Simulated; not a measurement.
# YTaBa2O6, a composed functional: a self-consistent calculation at fixed positions

Program: an electronic-structure code (development build), plane waves with its own PAW datasets. The cell matches entry 7117503 of the Crystallography Open Database, at 0.984 times its volume per atom.

## Input

Lengths are in Å, energies in eV and positions fractional. Keys for the starting density, mixing and convergence are left out.

```yaml
crystal:
  lattice:
    - [0.0, 4.1919, 4.1919]
    - [4.1919, 0.0, 4.1919]
    - [4.1919, 4.1919, 0.0]
  atoms:
    - { symbol: "Y", position: [0.0, 0.0, 0.0] }
    - { symbol: Ta, position: [0.5, 0.5, 0.5] }
    - { symbol: Ba, position: [0.25, 0.25, 0.25] }
    - { symbol: Ba, position: [0.75, 0.75, 0.75] }
    - { symbol: O, position: [0.74, 0.26, 0.26] }
    - { symbol: O, position: [0.26, 0.74, 0.26] }
    - { symbol: O, position: [0.26, 0.74, 0.74] }
    - { symbol: O, position: [0.74, 0.26, 0.74] }
    - { symbol: O, position: [0.26, 0.26, 0.74] }
    - { symbol: O, position: [0.74, 0.74, 0.26] }
kpoints:
  mp_grid: { grid: [2, 2, 2], shift: [0, 0, 0] }
magnetization:
  spin_polarized: false
scf:
  occupations: { method: fermi_dirac, width: 0.017 }
hamiltonian:
  pseudopotentials: { kind: paw }
  xc: { preset: r2scan0, exx: 0.349 }
basis:
  ecutwfc: 500
```

## Result

The hybrid ran on the mesh above. Its free energy and density were then corrected to a 4×4×4 mesh, by adding the change that an r2SCAN run showed between the two meshes.

- Free energy: -29154.3186 eV per cell, -2915.4319 eV per atom (its zero depends on the PAW datasets)
- Valence electrons: 80
- k-points at the start of the run: 3
- Spin: not polarised

Electrons near each atom are the smooth valence density's integral over a sphere (radii in Å: Y 1.40, Ta 1.40, Ba 1.40, O 0.95). The spheres may overlap, only waves up to 11 Å⁻¹ are summed, and the values aren't ionic charges.

| Atom | Electrons |
|---|---|
| Y 1 | 9.27 |
| Ta 2 | 11.63 |
| Ba 3 | 7.34 |
| Ba 4 | 7.34 |
| O 5 | 5.81 |
| O 6 | 5.81 |
| O 7 | 5.81 |
| O 8 | 5.81 |
| O 9 | 5.81 |
| O 10 | 5.81 |

Long-wave Fourier components of the smooth valence density, as its integral over the cell times exp(-iG·r), in electrons:

| h k l | d, Å | Re | Im |
|---|---|---|---|
| 0 0 1 | 4.840 | -3.62 | 0.00 |
| 0 1 0 | 4.840 | -3.62 | 0.00 |
| 1 0 0 | 4.840 | -3.62 | 0.00 |
| 1 1 1 | 4.840 | -3.62 | 0.00 |
| 0 1 1 | 4.192 | 15.5 | 0.00 |
| 1 0 1 | 4.192 | 15.5 | 0.00 |
| 1 1 0 | 4.192 | 15.5 | 0.00 |
| 0 1 -1 | 2.964 | 9.11 | 0.00 |
| 1 0 -1 | 2.964 | 9.11 | 0.00 |
| 1 1 2 | 2.964 | 9.11 | 0.00 |
| 1 -1 0 | 2.964 | 9.11 | 0.00 |
| 1 2 1 | 2.964 | 9.11 | 0.00 |
| 2 1 1 | 2.964 | 9.11 | 0.00 |
| 0 1 2 | 2.528 | -0.32 | 0.00 |

This state isn't known to be the ground state.
